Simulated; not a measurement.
# Sr2V2O6, r2SCAN +U: a self-consistent calculation at fixed positions

Program: an electronic-structure code (development build), plane waves with its own PAW datasets. The cell matches entry 1512119 of the Crystallography Open Database, at 0.999 times its volume per atom.

## Input

Lengths are in Å, energies in eV and positions fractional. Keys for the starting density, mixing and convergence are left out.

```yaml
crystal:
  lattice:
    - [3.83840643, 3.83840643, 0.0]
    - [3.83840643, -3.83840643, 0.0]
    - [0.0, 0.0, 3.83840643]
  atoms:
    - { symbol: Sr, position: [0.0, 0.5, 0.5] }
    - { symbol: Sr, position: [0.5, 0.0, 0.5] }
    - { symbol: V, position: [0.0, 0.0, 0.0], spin: 2.0 }
    - { symbol: V, position: [0.5, 0.5, 0.0], spin: 2.0 }
    - { symbol: O, position: [0.25, 0.25, 0.0] }
    - { symbol: O, position: [0.75, 0.75, 0.0] }
    - { symbol: O, position: [0.25, 0.75, 0.0] }
    - { symbol: O, position: [0.75, 0.25, 0.0] }
    - { symbol: O, position: [0.0, 0.0, 0.5] }
    - { symbol: O, position: [0.5, 0.5, 0.5] }
kpoints:
  mp_grid: { grid: [4, 4, 5], shift: [0.0, 0.0, 0.5] }
magnetization:
  spin_polarized: true
scf:
  occupations: { method: cold, width: 0.0166 }
hamiltonian:
  pseudopotentials: { kind: paw }
  xc: r2scan
  hubbard:
    projectors: all-electron-ortho-atomic
    sites: [{ species: V, l: d, u_eff: 2.4 }]
basis:
  ecutwfc: 500
```

## Result

- Free energy: -16366.1837 eV per cell, -1636.6184 eV per atom (its zero depends on the PAW datasets)
- Energy extrapolated to zero smearing: -16366.1837 eV per cell
- Valence electrons: 82
- k-points at the start of the run: 42 (the crystal's symmetry wasn't imposed)
- Spin: collinear
- Total spin moment of the cell: about 2.0 μB

Electrons near each atom are the smooth valence density's integral over a sphere (radii in Å: Sr 1.40, V 1.40, O 0.95). The spheres may overlap, only waves up to 11 Å⁻¹ are summed, and the values aren't ionic charges. The spin moments are the program's own, from other spheres that don't overlap.

| Atom | Electrons | Spin moment, μB |
|---|---|---|
| Sr 1 | 8.08 | 0.00 |
| Sr 2 | 8.08 | 0.00 |
| V 3 | 13.41 | 0.84 |
| V 4 | 13.41 | 0.84 |
| O 5 | 5.79 | -0.03 |
| O 6 | 5.79 | -0.03 |
| O 7 | 5.79 | -0.03 |
| O 8 | 5.79 | -0.03 |
| O 9 | 5.80 | -0.01 |
| O 10 | 5.80 | -0.01 |

Long-wave Fourier components of the smooth valence density, as its integral over the cell times exp(-iG·r), in electrons:

| h k l | d, Å | Re | Im |
|---|---|---|---|
| 0 0 1 | 3.838 | 17.2 | 0.00 |
| 1 1 0 | 3.838 | 17.2 | 0.00 |
| 1 -1 0 | 3.838 | 17.2 | 0.00 |
| 1 0 1 | 3.134 | -0.05 | 0.00 |
| 1 0 -1 | 3.134 | 0.05 | 0.00 |
| 0 2 0 | 2.714 | 14.8 | 0.00 |
| 1 1 1 | 2.714 | 14.7 | 0.00 |
| 1 1 -1 | 2.714 | 14.8 | 0.00 |
| 1 -1 1 | 2.714 | 14.8 | 0.00 |
| 1 -1 -1 | 2.714 | 14.7 | 0.00 |
| 2 0 0 | 2.714 | 14.7 | 0.00 |
| 1 2 0 | 2.428 | 0.06 | 0.00 |
| 1 -2 0 | 2.428 | -0.06 | 0.00 |
| 2 1 0 | 2.428 | 0.06 | 0.00 |

This state isn't known to be the ground state.
